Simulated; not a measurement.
# Zr3Sn, PBE: a self-consistent calculation at fixed positions

Program: an electronic-structure code (development build), plane waves with its own PAW datasets. The cell is a known structure type with other elements put in, then strained and with its atoms displaced. It was generated, and needn't be a real material.

## Input

Lengths are in Å, energies in eV and positions fractional. Keys for the starting density, mixing and convergence are left out.

```yaml
crystal:
  lattice:
    - [4.274445, 0.03125, 0.066488]
    - [0.03125, 4.322551, 0.121432]
    - [0.066488, 0.121432, 4.192514]
  atoms:
    - { symbol: Zr, position: [0.980582, 0.483524, 0.483726] }
    - { symbol: Zr, position: [0.498643, 0.978609, 0.456177] }
    - { symbol: Zr, position: [0.500083, 0.520859, 0.974649] }
    - { symbol: Sn, position: [0.01368, 0.989757, 0.988616] }
kpoints:
  mp_grid: { grid: [4, 4, 4], shift: [0.5, 0.5, 0.5] }
magnetization:
  spin_polarized: false
scf:
  occupations: { method: fermi_dirac }
  lower_state_search: "off"
hamiltonian:
  pseudopotentials: { kind: paw }
  xc: pbe
basis:
  ecutwfc: 420
```

## Result

- Free energy: -18576.2316 eV per cell, -4644.0579 eV per atom (its zero depends on the PAW datasets)
- Energy extrapolated to zero smearing: -18576.1577 eV per cell
- Valence electrons: 50
- k-points at the start of the run: 32
- Spin: not polarised

Electrons near each atom are the smooth valence density's integral over a sphere (radii in Å: Zr 1.40, Sn 1.40). The spheres may overlap, only waves up to 11 Å⁻¹ are summed, and the values aren't ionic charges.

| Atom | Electrons |
|---|---|
| Zr 1 | 10.34 |
| Zr 2 | 10.37 |
| Zr 3 | 10.38 |
| Sn 4 | 12.67 |

Long-wave Fourier components of the smooth valence density, as its integral over the cell times exp(-iG·r), in electrons:

| h k l | d, Å | Re | Im |
|---|---|---|---|
| 0 1 0 | 4.317 | 2.13 | 2.06 |
| 1 0 0 | 4.273 | 2.00 | 0.04 |
| 0 0 1 | 4.186 | 2.35 | -1.05 |
| 0 1 1 | 3.094 | 2.61 | -0.22 |
| 1 1 0 | 3.057 | 2.47 | -3.23 |
| 1 0 1 | 3.037 | 2.29 | -0.71 |
| 1 -1 0 | 3.017 | 2.18 | 0.20 |
| 1 0 -1 | 2.945 | 2.06 | -2.00 |
| 0 1 -1 | 2.924 | 2.58 | 2.40 |
| 1 1 1 | 2.545 | 20.7 | 3.97 |
| 1 -1 -1 | 2.469 | 19.9 | -3.77 |
| 1 -1 1 | 2.427 | 19.6 | 1.94 |
| 1 1 -1 | 2.399 | 19.3 | -1.90 |
| 0 2 0 | 2.159 | 16.3 | 1.47 |

This state isn't known to be the ground state.
